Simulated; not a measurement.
# Co2Ir4N6, PBE: a self-consistent calculation at fixed positions

Program: an electronic-structure code (development build), plane waves with its own PAW datasets. The cell is a known structure type with other elements put in, then strained and with its atoms displaced. It was generated, and needn't be a real material.

## Input

Lengths are in Å, energies in eV and positions fractional. Keys for the starting density, mixing and convergence are left out.

```yaml
crystal:
  lattice:
    - [9.61903, 0.00421, -0.076033]
    - [0.001781, 3.976129, 0.069863]
    - [-0.025844, 0.056134, 3.316289]
  atoms:
    - { symbol: Co, position: [0.245799, 0.186517, 0.317518] }
    - { symbol: Co, position: [0.764574, 0.779564, 0.666945] }
    - { symbol: Ir, position: [0.075698, 0.779887, 0.769585] }
    - { symbol: Ir, position: [0.445641, 0.742127, 0.784547] }
    - { symbol: Ir, position: [0.607088, 0.212676, 0.258606] }
    - { symbol: Ir, position: [0.914045, 0.265193, 0.193698] }
    - { symbol: "N", position: [0.27403, 0.748914, 0.429705] }
    - { symbol: "N", position: [0.758391, 0.273984, 0.593374] }
    - { symbol: "N", position: [0.090875, 0.216851, 0.843634] }
    - { symbol: "N", position: [0.419603, 0.301795, 0.882521] }
    - { symbol: "N", position: [0.605838, 0.738341, 0.17292] }
    - { symbol: "N", position: [0.924068, 0.707908, 0.191779] }
kpoints:
  mp_grid: { grid: [2, 5, 5], shift: [0.5, 0.0, 0.0] }
magnetization:
  spin_polarized: false
scf:
  occupations: { method: gaussian, width: 0.2454 }
  lower_state_search: "off"
hamiltonian:
  pseudopotentials: { kind: paw }
  xc: pbe
basis:
  ecutwfc: 420
```

## Result

- Free energy: -60282.4773 eV per cell, -5023.5398 eV per atom (its zero depends on the PAW datasets)
- Energy extrapolated to zero smearing: -60282.2941 eV per cell
- Valence electrons: 132
- k-points at the start of the run: 25
- Spin: not polarised

Electrons near each atom are the smooth valence density's integral over a sphere (radii in Å: Co 1.39, Ir 1.40, N 1.02). The spheres may overlap, only waves up to 11 Å⁻¹ are summed, and the values aren't ionic charges.

| Atom | Electrons |
|---|---|
| Co 1 | 16.90 |
| Co 2 | 16.91 |
| Ir 3 | 16.48 |
| Ir 4 | 16.58 |
| Ir 5 | 16.60 |
| Ir 6 | 16.67 |
| N 7 | 4.88 |
| N 8 | 5.11 |
| N 9 | 5.11 |
| N 10 | 4.98 |
| N 11 | 5.05 |
| N 12 | 5.15 |

Long-wave Fourier components of the smooth valence density, as its integral over the cell times exp(-iG·r), in electrons:

| h k l | d, Å | Re | Im |
|---|---|---|---|
| 1 0 0 | 9.618 | 2.13 | 5.73 |
| 2 0 0 | 4.809 | -2.64 | -1.00 |
| 0 1 0 | 3.974 | 9.05 | 1.21 |
| 1 1 0 | 3.675 | -3.21 | -4.97 |
| 1 -1 0 | 3.671 | 4.91 | -2.02 |
| 0 0 1 | 3.314 | -3.87 | -0.90 |
| 3 0 0 | 3.206 | -2.21 | 0.41 |
| 1 0 -1 | 3.149 | 2.08 | -1.78 |
| 1 0 1 | 3.119 | 0.51 | -1.14 |
| 2 1 0 | 3.066 | -9.00 | -1.27 |
| 2 -1 0 | 3.062 | -4.60 | -12.7 |
| 2 0 -1 | 2.749 | 23.8 | -4.59 |
| 2 0 1 | 2.709 | 20.4 | 7.50 |
| 0 1 1 | 2.590 | -43.4 | -4.17 |

This state isn't known to be the ground state.
